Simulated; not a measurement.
# Mn2VGa, r2SCAN: a self-consistent calculation at fixed positions

Program: an electronic-structure code (development build), plane waves with its own PAW datasets. The cell matches entry 1523348 of the Crystallography Open Database, at 1.046 times its volume per atom.

## Input

Lengths are in Å, energies in eV and positions fractional. Keys for the starting density, mixing and convergence are left out.

```yaml
crystal:
  lattice:
    - [0.0, 3.093682, 3.093682]
    - [3.093682, 0.0, 3.093682]
    - [3.093682, 3.093682, 0.0]
  atoms:
    - { symbol: Mn, position: [0.25, 0.25, 0.25] }
    - { symbol: Mn, position: [0.75, 0.75, 0.75] }
    - { symbol: V, position: [0.5, 0.5, 0.5] }
    - { symbol: Ga, position: [0.0, 0.0, 0.0] }
kpoints:
  mp_grid: { grid: [5, 5, 5], shift: [0.0, 0.0, 0.0] }
magnetization:
  spin_polarized: false
scf:
  occupations: { method: fermi_dirac, width: 0.0194 }
  lower_state_search: "off"
hamiltonian:
  pseudopotentials: { kind: paw }
  xc: r2scan
basis:
  ecutwfc: 500
```

## Result

- Free energy: -14513.7948 eV per cell, -3628.4487 eV per atom (its zero depends on the PAW datasets)
- Energy extrapolated to zero smearing: -14513.7925 eV per cell
- Valence electrons: 56
- k-points at the start of the run: 10
- Spin: not polarised

Electrons near each atom are the smooth valence density's integral over a sphere (radii in Å: Mn 1.40, V 1.40, Ga 1.40). The spheres may overlap, only waves up to 11 Å⁻¹ are summed, and the values aren't ionic charges.

| Atom | Electrons |
|---|---|
| Mn 1 | 14.39 |
| Mn 2 | 14.39 |
| V 3 | 12.06 |
| Ga 4 | 12.19 |

Long-wave Fourier components of the smooth valence density, as the integral over the cell of the density times exp(-iG·r), in electrons:

| h k l | d, Å | Re | Im |
|---|---|---|---|
| 0 1 0 | 3.572 | 0.62 | 0.00 |
| 1 0 0 | 3.572 | 0.62 | 0.00 |
| 0 0 1 | 3.572 | 0.62 | 0.00 |
| 1 1 1 | 3.572 | 0.62 | 0.00 |
| 0 1 1 | 3.094 | -3.49 | 0.00 |
| 1 0 1 | 3.094 | -3.49 | 0.00 |
| 1 1 0 | 3.094 | -3.49 | 0.00 |
| 1 -1 0 | 2.188 | 29.8 | 0.00 |
| 0 1 -1 | 2.188 | 29.8 | 0.00 |
| 1 0 -1 | 2.188 | 29.8 | 0.00 |
| 1 2 1 | 2.188 | 29.8 | 0.00 |
| 2 1 1 | 2.188 | 29.8 | 0.00 |
| 1 1 2 | 2.188 | 29.8 | 0.00 |
| 1 1 -1 | 1.866 | 1.41 | 0.00 |

This state isn't known to be the ground state. Spin polarisation was switched off, and a magnetic state may lie much lower.
